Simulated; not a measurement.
# Ti2Pb2O6, PBE +U: a self-consistent calculation at fixed positions

Program: an electronic-structure code (development build), plane waves with its own PAW datasets. The cell matches entry 1525905 of the Crystallography Open Database, at 1.041 times its volume per atom.

## Input

Lengths are in Å, energies in eV and positions fractional. Keys for the starting density, mixing and convergence are left out.

```yaml
crystal:
  lattice:
    - [3.95311091, 0.0, 4.20720646]
    - [0.0, 3.95311091, 0.0]
    - [3.95311091, 0.0, -4.20720646]
  atoms:
    - { symbol: Ti, position: [0.01685, 0.0, 0.98315] }
    - { symbol: Ti, position: [0.51685, 0.0, 0.48315] }
    - { symbol: Pb, position: [0.0, 0.5, 0.5] }
    - { symbol: Pb, position: [0.5, 0.5, 0.0] }
    - { symbol: O, position: [0.3044, 0.0, 0.6956] }
    - { symbol: O, position: [0.8044, 0.0, 0.1956] }
    - { symbol: O, position: [0.30615, 0.0, 0.19385] }
    - { symbol: O, position: [0.80615, 0.0, 0.69385] }
    - { symbol: O, position: [0.05615, 0.5, 0.94385] }
    - { symbol: O, position: [0.55615, 0.5, 0.44385] }
kpoints:
  mp_grid: { grid: [3, 5, 3], shift: [0.0, 0.0, 0.0] }
magnetization:
  spin_polarized: true
scf:
  occupations: { method: tetrahedron }
hamiltonian:
  pseudopotentials: { kind: paw }
  xc: pbe
  hubbard:
    projectors: all-electron-ortho-atomic
    sites:
      - { species: Ti, l: d, u_eff: 3.75 }
      - { species: O, l: p, u_eff: 5.76 }
basis:
  ecutwfc: 420
```

## Result

- Free energy: -32204.3922 eV per cell, -3220.4392 eV per atom (its zero depends on the PAW datasets)
- Valence electrons: 88
- k-points at the start of the run: 12
- Spin: collinear, with every site's spin moment under 0.01 μB

Electrons near each atom are the smooth valence density's integral over a sphere (radii in Å: Ti 1.40, Pb 1.40, O 0.95). The spheres may overlap, only waves up to 11 Å⁻¹ are summed, and the values aren't ionic charges.

| Atom | Electrons |
|---|---|
| Ti 1 | 11.62 |
| Ti 2 | 11.62 |
| Pb 3 | 11.74 |
| Pb 4 | 11.74 |
| O 5 | 5.77 |
| O 6 | 5.77 |
| O 7 | 5.78 |
| O 8 | 5.78 |
| O 9 | 5.78 |
| O 10 | 5.78 |

Long-wave Fourier components of the smooth valence density, as its integral over the cell times exp(-iG·r), in electrons:

| h k l | d, Å | Re | Im |
|---|---|---|---|
| 1 0 -1 | 4.207 | 5.58 | -10.6 |
| 0 1 0 | 3.953 | 8.57 | 0.00 |
| 1 0 1 | 3.953 | 8.57 | 0.00 |
| 0 0 2 | 2.881 | 20.7 | -2.77 |
| 1 1 -1 | 2.881 | 20.7 | 2.77 |
| 1 -1 -1 | 2.881 | 20.7 | 2.77 |
| 2 0 0 | 2.881 | 20.7 | 2.77 |
| 1 1 1 | 2.795 | 18.3 | 0.00 |
| 1 -1 1 | 2.795 | 18.3 | 0.00 |
| 0 1 2 | 2.328 | -17.1 | -12.1 |
| 0 1 -2 | 2.328 | -17.1 | 12.1 |
| 2 1 0 | 2.328 | -17.1 | 12.1 |
| 2 -1 0 | 2.328 | -17.1 | 12.1 |
| 2 0 -2 | 2.104 | 21.9 | -23.7 |

This state isn't known to be the ground state.
